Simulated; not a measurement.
# Ir2P6, PBE with spin-orbit coupling: a self-consistent calculation at fixed positions

Program: an electronic-structure code (development build), plane waves with its own PAW datasets. The cell is a known structure type with other elements put in, at an estimated volume. It was generated, and needn't be a real material.

## Input

Lengths are in Å, energies in eV and positions fractional. Keys for the starting density, mixing and convergence are left out.

```yaml
crystal:
  lattice:
    - [0.0, -3.12263115, 4.60192103]
    - [2.53041216, -1.82969391, -4.60192103]
    - [3.58093683, 1.82969391, 4.60192103]
  atoms:
    - { symbol: Ir, position: [0.0, 0.0, 0.0], spin: 1, spin_axis: [0.58595, 0.29939, 0.75301] }
    - { symbol: Ir, position: [0.5, 0.5, 0.5], spin: 1, spin_axis: [0.58595, 0.29939, 0.75301] }
    - { symbol: P, position: [0.417, 0.917, 0.75] }
    - { symbol: P, position: [0.083, 0.25, 0.75] }
    - { symbol: P, position: [0.75, 0.583, 0.75] }
    - { symbol: P, position: [0.583, 0.083, 0.25] }
    - { symbol: P, position: [0.917, 0.75, 0.25] }
    - { symbol: P, position: [0.25, 0.417, 0.25] }
kpoints:
  mp_grid: { grid: [4, 4, 4], shift: [0.0, 0.0, 0.5] }
magnetization:
  noncollinear: true
  spin_orbit: true
scf:
  occupations: { method: fermi_dirac, width: 0.0566 }
hamiltonian:
  pseudopotentials: { kind: paw_fr }
  xc: pbe
basis:
  ecutwfc: 420
```

## Result

- Free energy: -28465.5083 eV per cell, -3558.1885 eV per atom (its zero depends on the PAW datasets)
- Energy extrapolated to zero smearing: -28465.4678 eV per cell
- Valence electrons: 64
- k-points at the start of the run: 32
- Spin: spinor wavefunctions, with every site's spin moment under 0.01 μB

Electrons near each atom are the smooth valence density's integral over a sphere (radii in Å: Ir 1.40, P 1.39). The spheres may overlap, only waves up to 11 Å⁻¹ are summed, and the values aren't ionic charges.

| Atom | Electrons |
|---|---|
| Ir 1 | 16.81 |
| Ir 2 | 16.81 |
| P 3 | 4.65 |
| P 4 | 4.65 |
| P 5 | 4.65 |
| P 6 | 4.65 |
| P 7 | 4.65 |
| P 8 | 4.65 |

Long-wave Fourier components of the smooth valence density, as its integral over the cell times exp(-iG·r), in electrons:

| h k l | d, Å | Re | Im |
|---|---|---|---|
| 1 0 1 | 4.098 | 25.0 | 0.00 |
| 1 -1 0 | 4.098 | 25.0 | 0.00 |
| 0 1 -1 | 4.098 | 25.0 | 0.00 |
| 1 0 -1 | 3.031 | 20.1 | 0.00 |
| 0 1 1 | 3.031 | 20.1 | 0.00 |
| 1 -1 2 | 3.031 | 20.1 | 0.00 |
| 1 1 0 | 2.781 | 14.2 | 0.00 |
| 2 -1 1 | 2.781 | 14.2 | 0.00 |
| 1 -2 1 | 2.781 | 14.2 | 0.00 |
| 0 0 2 | 2.600 | 10.0 | 0.00 |
| 2 -1 0 | 2.452 | 4.90 | 0.00 |
| 1 1 -1 | 2.452 | -4.90 | 0.00 |
| 1 1 1 | 2.452 | 4.90 | 0.00 |
| 2 -1 2 | 2.452 | -4.90 | 0.00 |

This state isn't known to be the ground state.
